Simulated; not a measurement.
# Pd8P8Se8, PBE +U: a self-consistent calculation at fixed positions

Program: an electronic-structure code (development build), plane waves with its own PAW datasets. The cell is a known structure type with other elements put in, at an estimated volume. It was generated, and needn't be a real material.

## Input

Lengths are in Å, energies in eV and positions fractional. Keys for the starting density, mixing and convergence are left out.

```yaml
crystal:
  lattice:
    - [6.037324, 6.037324, 0.0]
    - [6.037324, -6.037324, 0.0]
    - [0.0, 0.0, 6.037324]
  atoms:
    - { symbol: Pd, position: [0.4939, 0.5, 0.9939], spin: 1.0 }
    - { symbol: Pd, position: [0.9939, 0.0, 0.9939], spin: 1.0 }
    - { symbol: Pd, position: [0.2561, 0.25, 0.4939], spin: 1.0 }
    - { symbol: Pd, position: [0.7561, 0.75, 0.4939], spin: 1.0 }
    - { symbol: Pd, position: [0.0, 0.4939, 0.0061], spin: 1.0 }
    - { symbol: Pd, position: [0.5, 0.9939, 0.0061], spin: 1.0 }
    - { symbol: Pd, position: [0.25, 0.7561, 0.5061], spin: 1.0 }
    - { symbol: Pd, position: [0.75, 0.2561, 0.5061], spin: 1.0 }
    - { symbol: P, position: [0.11403, 0.5, 0.61403] }
    - { symbol: P, position: [0.61403, 0.0, 0.61403] }
    - { symbol: P, position: [0.13597, 0.75, 0.11403] }
    - { symbol: P, position: [0.63597, 0.25, 0.11403] }
    - { symbol: P, position: [0.0, 0.11403, 0.38597] }
    - { symbol: P, position: [0.5, 0.61403, 0.38597] }
    - { symbol: P, position: [0.25, 0.13597, 0.88597] }
    - { symbol: P, position: [0.75, 0.63597, 0.88597] }
    - { symbol: Se, position: [0.3838, 0.0, 0.3838] }
    - { symbol: Se, position: [0.8838, 0.5, 0.3838] }
    - { symbol: Se, position: [0.3662, 0.75, 0.8838] }
    - { symbol: Se, position: [0.8662, 0.25, 0.8838] }
    - { symbol: Se, position: [0.0, 0.8838, 0.6162] }
    - { symbol: Se, position: [0.5, 0.3838, 0.6162] }
    - { symbol: Se, position: [0.25, 0.3662, 0.1162] }
    - { symbol: Se, position: [0.75, 0.8662, 0.1162] }
kpoints:
  mp_grid: { grid: [2, 2, 3], shift: [0.0, 0.0, 0.0] }
magnetization:
  spin_polarized: true
scf:
  occupations: { method: fermi_dirac }
hamiltonian:
  pseudopotentials: { kind: paw }
  xc: pbe
  hubbard:
    sites: [{ species: Pd, l: d, u_eff: 0.63 }]
    projectors: all-electron-ortho-atomic
basis:
  ecutwfc: 420
```

## Result

- Free energy: -105584.9945 eV per cell, -4399.3748 eV per atom (its zero depends on the PAW datasets)
- Energy extrapolated to zero smearing: -105584.8412 eV per cell
- Valence electrons: 312
- k-points at the start of the run: 6
- Spin: collinear, with every site's spin moment under 0.01 μB

Electrons near each atom are the smooth valence density's integral over a sphere (radii in Å: Pd 1.40, P 1.39, Se 1.40). The spheres may overlap, only waves up to 11 Å⁻¹ are summed, and the values aren't ionic charges.

| Atom | Electrons |
|---|---|
| Pd 1 | 17.47 |
| Pd 2 | 17.47 |
| Pd 3 | 17.47 |
| Pd 4 | 17.47 |
| Pd 5 | 17.47 |
| Pd 6 | 17.47 |
| Pd 7 | 17.47 |
| Pd 8 | 17.47 |
| P 9 | 4.31 |
| P 10 | 4.31 |
| P 11 | 4.31 |
| P 12 | 4.31 |
| P 13 | 4.31 |
| P 14 | 4.31 |
| P 15 | 4.31 |
| P 16 | 4.31 |
| Se 17 | 15.16 |
| Se 18 | 15.16 |
| Se 19 | 15.16 |
| Se 20 | 15.16 |
| Se 21 | 15.16 |
| Se 22 | 15.16 |
| Se 23 | 15.16 |
| Se 24 | 15.16 |

Long-wave Fourier components of the smooth valence density, as the integral over the cell of the density times exp(-iG·r), in electrons:

| h k l | d, Å | Re | Im |
|---|---|---|---|
| 0 2 0 | 4.269 | 0.00 | 44.0 |
| 1 1 1 | 4.269 | 0.00 | 44.0 |
| 1 1 -1 | 4.269 | 0.00 | -44.0 |
| 1 -1 1 | 4.269 | 0.00 | 44.0 |
| 1 -1 -1 | 4.269 | 0.00 | 44.0 |
| 2 0 0 | 4.269 | 0.00 | 44.0 |
| 0 2 1 | 3.486 | 56.3 | -22.8 |
| 0 2 -1 | 3.486 | 56.3 | 22.8 |
| 2 0 1 | 3.486 | 56.3 | 22.8 |
| 2 0 -1 | 3.486 | 56.3 | -22.8 |
| 0 0 2 | 3.019 | 105 | 0.00 |
| 2 2 0 | 3.019 | 105 | 0.00 |
| 2 -2 0 | 3.019 | 105 | 0.00 |
| 1 1 2 | 2.700 | 59.9 | 0.00 |

This state isn't known to be the ground state.
